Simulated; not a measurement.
# Yb2S4Rb2, PBE: a self-consistent calculation at fixed positions

Program: an electronic-structure code (development build), plane waves with its own PAW datasets. The cell is strained, with displaced atoms. It was generated, and needn't be a real material.

## Input

Lengths are in Å, energies in eV and positions fractional. Keys for the starting density, mixing and convergence are left out.

```yaml
crystal:
  lattice:
    - [6.06622, 3.535397, 0.044421]
    - [-1.912974, 3.346431, -0.06608]
    - [2.126902, 1.094216, 7.621292]
  atoms:
    - { symbol: Yb, position: [0.996891, 0.512044, 0.493207] }
    - { symbol: Yb, position: [0.50662, 0.974275, 0.488551] }
    - { symbol: S, position: [0.284299, 0.488182, 0.692326] }
    - { symbol: S, position: [0.761047, 0.996868, 0.694417] }
    - { symbol: S, position: [0.228853, 0.000527, 0.30671] }
    - { symbol: S, position: [0.736715, 0.503664, 0.310374] }
    - { symbol: Rb, position: [0.997582, 6.8e-05, 0.007299] }
    - { symbol: Rb, position: [0.493068, 0.48102, 0.008248] }
kpoints:
  mp_grid: { grid: [3, 5, 3], shift: [0.5, 0.0, 0.0] }
magnetization:
  spin_polarized: false
scf:
  occupations: { method: fermi_dirac }
  lower_state_search: "off"
hamiltonian:
  pseudopotentials: { kind: paw }
  xc: pbe
basis:
  ecutwfc: 420
```

## Result

- Free energy: -37745.2821 eV per cell, -4718.1603 eV per atom (its zero depends on the PAW datasets)
- Energy extrapolated to zero smearing: -37745.0796 eV per cell
- Valence electrons: 90
- k-points at the start of the run: 23
- Spin: not polarised

Electrons near each atom are the smooth valence density's integral over a sphere (radii in Å: Yb 1.40, S 1.32, Rb 1.40). The spheres may overlap, only waves up to 11 Å⁻¹ are summed, and the values aren't ionic charges.

| Atom | Electrons |
|---|---|
| Yb 1 | 22.03 |
| Yb 2 | 22.06 |
| S 3 | 5.33 |
| S 4 | 5.35 |
| S 5 | 5.41 |
| S 6 | 5.45 |
| Rb 7 | 7.49 |
| Rb 8 | 7.50 |

Long-wave Fourier components of the smooth valence density, as the integral over the cell of the density times exp(-iG·r), in electrons:

| h k l | d, Å | Re | Im |
|---|---|---|---|
| 0 0 1 | 7.603 | -36.6 | -3.22 |
| 1 0 0 | 6.686 | -0.49 | 1.24 |
| 1 0 1 | 6.013 | 0.07 | -1.86 |
| 1 0 -1 | 4.398 | 0.17 | -1.27 |
| 0 1 0 | 3.853 | -0.14 | 3.63 |
| 1 0 2 | 3.848 | 0.07 | 0.43 |
| 0 0 2 | 3.801 | 35.9 | 3.33 |
| 0 1 -1 | 3.484 | -0.11 | -4.28 |
| 2 0 1 | 3.476 | -23.9 | -1.12 |
| 0 1 1 | 3.391 | 0.81 | -5.14 |
| 1 1 0 | 3.365 | -23.9 | -0.30 |
| 2 0 0 | 3.343 | 31.8 | 0.20 |
| 1 -1 0 | 3.312 | -22.7 | 1.43 |
| 1 -1 1 | 3.259 | 31.2 | -0.13 |

This state isn't known to be the ground state.
